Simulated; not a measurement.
# K2Cr2O6, PBE: a self-consistent calculation at fixed positions

Program: an electronic-structure code (development build), plane waves with its own PAW datasets. The cell is a known structure type with other elements put in, at an estimated volume. It was generated, and needn't be a real material.

## Input

Lengths are in Å, energies in eV and positions fractional. Keys for the starting density, mixing and convergence are left out.

```yaml
crystal:
  lattice:
    - [4.01652838, 0.0, 0.0]
    - [0.0, 3.95942082, 0.0]
    - [-0.01408259, 0.0, 7.97551316]
  atoms:
    - { symbol: K, position: [0.9, 0.0, 0.44915] }
    - { symbol: K, position: [0.9, 0.0, 0.94915] }
    - { symbol: Cr, position: [0.416, 0.5, 0.19015], spin: 3.0 }
    - { symbol: Cr, position: [0.416, 0.5, 0.69015], spin: 3.0 }
    - { symbol: O, position: [0.3733, 0.0, 0.1965] }
    - { symbol: O, position: [0.3733, 0.0, 0.6965] }
    - { symbol: O, position: [0.3821, 0.5, 0.448] }
    - { symbol: O, position: [0.3821, 0.5, 0.948] }
    - { symbol: O, position: [0.8769, 0.5, 0.1985] }
    - { symbol: O, position: [0.8769, 0.5, 0.6985] }
  symmetry: { detect: false, time_reversal: true }
kpoints:
  mp_grid: { grid: [5, 5, 3], shift: [0.0, 0.0, 0.5] }
magnetization:
  spin_polarized: true
scf:
  occupations: { method: fermi_dirac }
  lower_state_search: "off"
hamiltonian:
  pseudopotentials: { kind: paw }
  xc: pbe
basis:
  ecutwfc: 420
```

## Result

- Free energy: -13236.4605 eV per cell, -1323.6461 eV per atom (its zero depends on the PAW datasets)
- Energy extrapolated to zero smearing: -13236.3830 eV per cell
- Valence electrons: 82
- k-points at the start of the run: 38
- Spin: collinear
- Total spin moment of the cell: about 1.9 μB

Electrons near each atom are the smooth valence density's integral over a sphere (radii in Å: K 1.40, Cr 1.40, O 0.95). The spheres may overlap, only waves up to 11 Å⁻¹ are summed, and the values aren't ionic charges. The spin moments are the program's own, from other spheres that don't overlap.

| Atom | Electrons | Spin moment, μB |
|---|---|---|
| K 1 | 7.92 | 0.00 |
| K 2 | 7.92 | 0.00 |
| Cr 3 | 13.93 | 0.98 |
| Cr 4 | 13.93 | 0.98 |
| O 5 | 5.56 | -0.09 |
| O 6 | 5.56 | -0.09 |
| O 7 | 5.55 | -0.08 |
| O 8 | 5.55 | -0.08 |
| O 9 | 5.56 | -0.05 |
| O 10 | 5.56 | -0.05 |

Long-wave Fourier components of the smooth valence density, as its integral over the cell times exp(-iG·r), in electrons:

| h k l | d, Å | Re | Im |
|---|---|---|---|
| 1 0 0 | 4.016 | -15.7 | -10.4 |
| 0 0 2 | 3.988 | -13.4 | -13.4 |
| 0 1 0 | 3.959 | -18.8 | 0.00 |
| 1 0 -2 | 2.832 | 18.2 | -4.91 |
| 1 0 2 | 2.827 | 6.04 | 17.6 |
| 1 1 0 | 2.820 | 17.1 | 8.05 |
| 1 -1 0 | 2.820 | 17.1 | 8.05 |
| 0 1 2 | 2.810 | 13.7 | 12.3 |
| 0 1 -2 | 2.810 | 13.7 | -12.3 |
| 1 1 -2 | 2.304 | 14.0 | 5.77 |
| 1 -1 -2 | 2.304 | 14.0 | 5.77 |
| 1 1 2 | 2.301 | 0.90 | 13.8 |
| 1 -1 2 | 2.301 | 0.90 | 13.8 |
| 2 0 0 | 2.008 | 8.80 | 34.9 |

This state isn't known to be the ground state.
